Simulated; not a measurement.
# RbSbCs2F6, a composed functional: a self-consistent calculation at fixed positions

Program: an electronic-structure code (development build), plane waves with its own PAW datasets. The cell is a known structure type with other elements put in, at an estimated volume, with no exact symmetry. It was generated, and needn't be a real material.

## Input

Lengths are in Å, energies in eV and positions fractional. Keys for the starting density, mixing and convergence are left out.

```yaml
crystal:
  lattice:
    - [-0.01217819, 4.65518753, 4.56293977]
    - [4.65062398, -0.08691589, 4.63767747]
    - [4.63068211, 4.70998436, -0.06697402]
  atoms:
    - { symbol: Rb, position: [0.52452, 0.469431, 0.505818] }
    - { symbol: Sb, position: [0.978756, 0.015965, 0.005585] }
    - { symbol: Cs, position: [0.258766, 0.238512, 0.261318] }
    - { symbol: Cs, position: [0.762625, 0.752897, 0.741561] }
    - { symbol: F, position: [0.767631, 0.246303, 0.232246] }
    - { symbol: F, position: [0.205005, 0.768418, 0.234453] }
    - { symbol: F, position: [0.21703, 0.768227, 0.776463] }
    - { symbol: F, position: [0.772176, 0.228667, 0.783919] }
    - { symbol: F, position: [0.228041, 0.235303, 0.766419] }
    - { symbol: F, position: [0.767649, 0.766502, 0.235769] }
kpoints:
  mp_grid: { grid: [4, 4, 4], shift: [0.0, 0.5, 0.0] }
magnetization:
  spin_polarized: false
scf:
  occupations: { method: fermi_dirac }
  lower_state_search: "off"
hamiltonian:
  pseudopotentials: { kind: paw }
  xc:
    exchange: { pbe: { weight: 1.0, kappa: 1.19, mu: 0.2293 } }
    correlation: pbe
basis:
  ecutwfc: 420
```

## Result

- Free energy: -26022.7570 eV per cell, -2602.2757 eV per atom (its zero depends on the PAW datasets)
- Energy extrapolated to zero smearing: -26022.7570 eV per cell
- Valence electrons: 84
- k-points at the start of the run: 32
- Spin: not polarised

Electrons near each atom are the smooth valence density's integral over a sphere (radii in Å: Rb 1.40, Sb 1.40, Cs 1.40, F 0.96). The spheres may overlap, only waves up to 11 Å⁻¹ are summed, and the values aren't ionic charges.

| Atom | Electrons |
|---|---|
| Rb 1 | 7.63 |
| Sb 2 | 13.16 |
| Cs 3 | 6.71 |
| Cs 4 | 6.71 |
| F 5 | 6.74 |
| F 6 | 6.71 |
| F 7 | 6.70 |
| F 8 | 6.76 |
| F 9 | 6.72 |
| F 10 | 6.72 |

Long-wave Fourier components of the smooth valence density, as its integral over the cell times exp(-iG·r), in electrons:

| h k l | d, Å | Re | Im |
|---|---|---|---|
| 0 1 0 | 5.460 | 9.74 | -2.44 |
| 0 0 1 | 5.429 | 9.66 | -0.35 |
| 1 0 0 | 5.345 | 11.9 | 2.85 |
| 1 1 1 | 5.327 | 10.8 | 0.00 |
| 1 0 1 | 4.724 | 20.5 | 0.93 |
| 0 1 1 | 4.647 | 19.8 | -0.63 |
| 1 1 0 | 4.632 | 19.9 | 2.03 |
| 0 1 -1 | 3.359 | 10.5 | -0.24 |
| 1 -1 0 | 3.324 | 10.3 | -1.64 |
| 1 1 2 | 3.302 | 10.8 | -0.06 |
| 1 2 1 | 3.283 | 9.77 | 1.01 |
| 1 0 -1 | 3.278 | 10.1 | 1.04 |
| 2 1 1 | 3.259 | 10.8 | -1.20 |
| 1 -1 1 | 2.869 | 0.73 | 3.28 |

This state isn't known to be the ground state.
